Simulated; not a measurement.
# Au3K2, a composed functional: a self-consistent calculation at fixed positions

Program: an electronic-structure code (development build), plane waves with its own PAW datasets. The cell is strained, with displaced atoms. It was generated, and needn't be a real material.

## Input

Lengths are in Å, energies in eV and positions fractional. Keys for the starting density, mixing and convergence are left out.

```yaml
crystal:
  lattice:
    - [0.00327, 5.496268, 0.212419]
    - [4.940067, 0.002875, 0.122127]
    - [2.346359, 2.557968, -4.656631]
  atoms:
    - { symbol: Au, position: [0.994147, 0.996464, 0.000251] }
    - { symbol: Au, position: [0.260383, 0.498841, 0.997993] }
    - { symbol: Au, position: [0.741287, 0.490584, 0.007602] }
    - { symbol: K, position: [0.682842, 0.193301, 0.614964] }
    - { symbol: K, position: [0.30352, 0.801572, 0.397205] }
kpoints:
  mp_grid: { grid: [2, 3, 2], shift: [0, 0, 0] }
magnetization:
  spin_polarized: false
scf:
  occupations: { method: fermi_dirac }
hamiltonian:
  pseudopotentials: { kind: paw }
  xc:
    exchange: pbe
    correlation: pbe
    exx: [{ coeff: 0.186, omega: 0.969 }, { coeff: 0.133 }]
basis:
  ecutwfc: 420
```

## Result

The hybrid ran on the mesh above. Its free energy and density were then corrected to a 4×4×4 mesh, by adding the change that a PBE run showed between the two meshes.

- Free energy: -42528.0253 eV per cell, -8505.6051 eV per atom (its zero depends on the PAW datasets)
- Valence electrons: 75
- k-points at the start of the run: 8
- Spin: not polarised

Electrons near each atom are the smooth valence density's integral over a sphere (radii in Å: Au 1.40, K 1.40). The spheres may overlap, only waves up to 11 Å⁻¹ are summed, and the values aren't ionic charges.

| Atom | Electrons |
|---|---|
| Au 1 | 17.83 |
| Au 2 | 17.86 |
| Au 3 | 17.87 |
| K 4 | 7.88 |
| K 5 | 7.88 |

Long-wave Fourier components of the smooth valence density, as its integral over the cell times exp(-iG·r), in electrons:

| h k l | d, Å | Re | Im |
|---|---|---|---|
| 1 0 0 | 4.933 | 8.70 | 0.37 |
| 0 0 1 | 4.808 | 36.4 | -0.17 |
| 1 0 1 | 4.611 | 10.4 | 0.55 |
| 0 1 0 | 4.484 | -10.7 | -0.60 |
| 0 1 1 | 4.303 | -10.5 | -0.26 |
| 1 -1 0 | 3.672 | 2.85 | -0.15 |
| 1 1 1 | 3.665 | 3.42 | 0.56 |
| 1 1 0 | 3.050 | 21.7 | 1.22 |
| 1 -1 -1 | 2.939 | 20.5 | 0.64 |
| 1 -1 1 | 2.898 | 19.3 | 0.06 |
| 1 0 -1 | 2.867 | 17.6 | 1.08 |
| 1 1 2 | 2.796 | 19.1 | 0.48 |
| 0 1 -1 | 2.753 | -18.6 | -1.27 |
| 2 0 1 | 2.742 | -1.40 | 1.82 |

This state isn't known to be the ground state.
